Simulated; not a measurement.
# Fe4Be2O8, PBE +U: a self-consistent calculation at fixed positions

Program: an electronic-structure code (development build), plane waves with its own PAW datasets. The cell is a known structure type with other elements put in, at an estimated volume. It was generated, and needn't be a real material.

## Input

Lengths are in Å, energies in eV and positions fractional. Keys for the starting density, mixing and convergence are left out.

```yaml
crystal:
  lattice:
    - [0.0, 3.98451418, 3.98451418]
    - [3.98451418, 0.0, 3.98451418]
    - [3.98451418, 3.98451418, 0.0]
  atoms:
    - { symbol: Fe, position: [0.5, 0.5, 0.5] }
    - { symbol: Fe, position: [0.0, 0.5, 0.5] }
    - { symbol: Fe, position: [0.5, 0.5, 0.0] }
    - { symbol: Fe, position: [0.5, 0.0, 0.5] }
    - { symbol: Be, position: [0.125, 0.125, 0.125] }
    - { symbol: Be, position: [0.875, 0.875, 0.875] }
    - { symbol: O, position: [0.2409, 0.2409, 0.2409] }
    - { symbol: O, position: [0.2227, 0.7591, 0.7591] }
    - { symbol: O, position: [0.2409, 0.2409, 0.7773] }
    - { symbol: O, position: [0.7591, 0.2227, 0.7591] }
    - { symbol: O, position: [0.7773, 0.2409, 0.2409] }
    - { symbol: O, position: [0.7591, 0.7591, 0.7591] }
    - { symbol: O, position: [0.2409, 0.7773, 0.2409] }
    - { symbol: O, position: [0.7591, 0.7591, 0.2227] }
kpoints:
  mp_grid: { grid: [4, 4, 4], shift: [0.0, 0.0, 0.0] }
magnetization:
  spin_polarized: true
scf:
  occupations: { method: fermi_dirac, width: 0.0506 }
hamiltonian:
  pseudopotentials: { kind: paw }
  xc: pbe
  hubbard:
    projectors: all-electron-ortho-atomic
    sites: [{ species: Fe, l: d, u_eff: 4.52 }]
basis:
  ecutwfc: 420
```

## Result

- Free energy: -22639.7116 eV per cell, -1617.1223 eV per atom (its zero depends on the PAW datasets)
- Energy extrapolated to zero smearing: -22639.7112 eV per cell
- Valence electrons: 116
- k-points at the start of the run: 8
- Spin: collinear
- Total spin moment of the cell: about 20.0 μB

Electrons near each atom are the smooth valence density's integral over a sphere (radii in Å: Fe 1.40, Be 1.31, O 0.95). The spheres may overlap, only waves up to 11 Å⁻¹ are summed, and the values aren't ionic charges. The spin moments are the program's own, from other spheres that don't overlap.

| Atom | Electrons | Spin moment, μB |
|---|---|---|
| Fe 1 | 15.67 | 3.92 |
| Fe 2 | 15.67 | 3.92 |
| Fe 3 | 15.67 | 3.92 |
| Fe 4 | 15.67 | 3.92 |
| Be 5 | 4.88 | 0.02 |
| Be 6 | 4.88 | 0.02 |
| O 7 | 5.77 | 0.31 |
| O 8 | 5.77 | 0.31 |
| O 9 | 5.77 | 0.31 |
| O 10 | 5.77 | 0.31 |
| O 11 | 5.77 | 0.31 |
| O 12 | 5.77 | 0.31 |
| O 13 | 5.77 | 0.31 |
| O 14 | 5.77 | 0.31 |

Long-wave Fourier components of the smooth valence density, as its integral over the cell times exp(-iG·r), in electrons:

| h k l | d, Å | Re | Im |
|---|---|---|---|
| 0 0 1 | 4.601 | -21.4 | 0.00 |
| 0 1 0 | 4.601 | -21.4 | 0.00 |
| 1 0 0 | 4.601 | -21.4 | 0.00 |
| 1 1 1 | 4.601 | 21.4 | 0.00 |
| 0 1 -1 | 2.817 | 1.22 | 0.00 |
| 1 0 -1 | 2.817 | 1.22 | 0.00 |
| 1 1 2 | 2.817 | -1.22 | 0.00 |
| 1 2 1 | 2.817 | -1.22 | 0.00 |
| 1 -1 0 | 2.817 | 1.22 | 0.00 |
| 2 1 1 | 2.817 | -1.22 | 0.00 |
| 1 1 -1 | 2.403 | 20.7 | 0.00 |
| 1 2 0 | 2.403 | -20.7 | 0.00 |
| 2 1 0 | 2.403 | -20.7 | 0.00 |
| 2 2 1 | 2.403 | -20.7 | 0.00 |

This state isn't known to be the ground state.
